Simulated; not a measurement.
# BaCo2In9, r2SCAN with spin-orbit coupling: a self-consistent calculation at fixed positions

Program: an electronic-structure code (development build), plane waves with its own PAW datasets. The cell is a known structure type with other elements put in, then strained and with its atoms displaced. It was generated, and needn't be a real material.

## Input

Lengths are in Å, energies in eV and positions fractional. Keys for the starting density, mixing and convergence are left out.

```yaml
crystal:
  lattice:
    - [4.403014, 7.689743, -0.004843]
    - [-4.545618, 7.772075, 0.007376]
    - [-0.005888, 0.000705, 4.30293]
  atoms:
    - { symbol: Ba, position: [0.005192, 0.991156, 0.998249] }
    - { symbol: Co, position: [0.333219, 0.337071, 0.002482] }
    - { symbol: Co, position: [0.669485, 0.658531, 0.991494] }
    - { symbol: In, position: [0.203444, 0.212766, 0.488507] }
    - { symbol: In, position: [0.794208, 0.420495, 0.503228] }
    - { symbol: In, position: [0.580378, 0.209149, 0.517276] }
    - { symbol: In, position: [0.782131, 0.802286, 0.508668] }
    - { symbol: In, position: [0.205983, 0.587428, 0.508195] }
    - { symbol: In, position: [0.422413, 0.792185, 0.495783] }
    - { symbol: In, position: [0.000744, 0.503506, 0.992771] }
    - { symbol: In, position: [0.49897, 0.505086, 0.992283] }
    - { symbol: In, position: [0.502617, 0.993956, 0.997345] }
kpoints:
  mp_grid: { grid: [3, 3, 4], shift: [0.5, 0.0, 0.0] }
magnetization:
  noncollinear: true
  spin_orbit: true
scf:
  occupations: { method: fermi_dirac }
hamiltonian:
  pseudopotentials: { kind: paw_fr }
  xc: r2scan
basis:
  ecutwfc: 500
```

## Result

- Free energy: -66633.3078 eV per cell, -5552.7756 eV per atom (its zero depends on the PAW datasets)
- Energy extrapolated to zero smearing: -66633.2522 eV per cell
- Valence electrons: 161
- k-points at the start of the run: 19
- Spin: spinor wavefunctions, with every site's spin moment under 0.01 μB

Electrons near each atom are the smooth valence density's integral over a sphere (radii in Å: Ba 1.40, Co 1.39, In 1.40). The spheres may overlap, only waves up to 11 Å⁻¹ are summed, and the values aren't ionic charges.

| Atom | Electrons |
|---|---|
| Ba 1 | 7.31 |
| Co 2 | 16.60 |
| Co 3 | 16.68 |
| In 4 | 11.41 |
| In 5 | 11.43 |
| In 6 | 11.41 |
| In 7 | 11.43 |
| In 8 | 11.43 |
| In 9 | 11.43 |
| In 10 | 11.56 |
| In 11 | 11.55 |
| In 12 | 11.50 |

Long-wave Fourier components of the smooth valence density, as its integral over the cell times exp(-iG·r), in electrons:

| h k l | d, Å | Re | Im |
|---|---|---|---|
| 0 1 0 | 7.807 | -28.7 | 1.47 |
| 1 1 0 | 7.730 | -28.2 | -0.31 |
| 1 0 0 | 7.683 | -28.1 | 0.37 |
| 1 2 0 | 4.502 | 17.0 | 1.59 |
| 1 -1 0 | 4.474 | 17.2 | 1.10 |
| 2 1 0 | 4.430 | 18.0 | -0.42 |
| 0 0 1 | 4.303 | 5.58 | 3.00 |
| 0 2 0 | 3.903 | -2.27 | 1.06 |
| 2 2 0 | 3.865 | -6.74 | 0.71 |
| 2 0 0 | 3.841 | -4.06 | -1.95 |
| 0 1 1 | 3.772 | -14.2 | -0.61 |
| 0 1 -1 | 3.764 | -12.4 | 1.98 |
| 1 1 1 | 3.760 | -11.9 | 0.23 |
| 1 1 -1 | 3.759 | -9.60 | -0.12 |

This state isn't known to be the ground state.
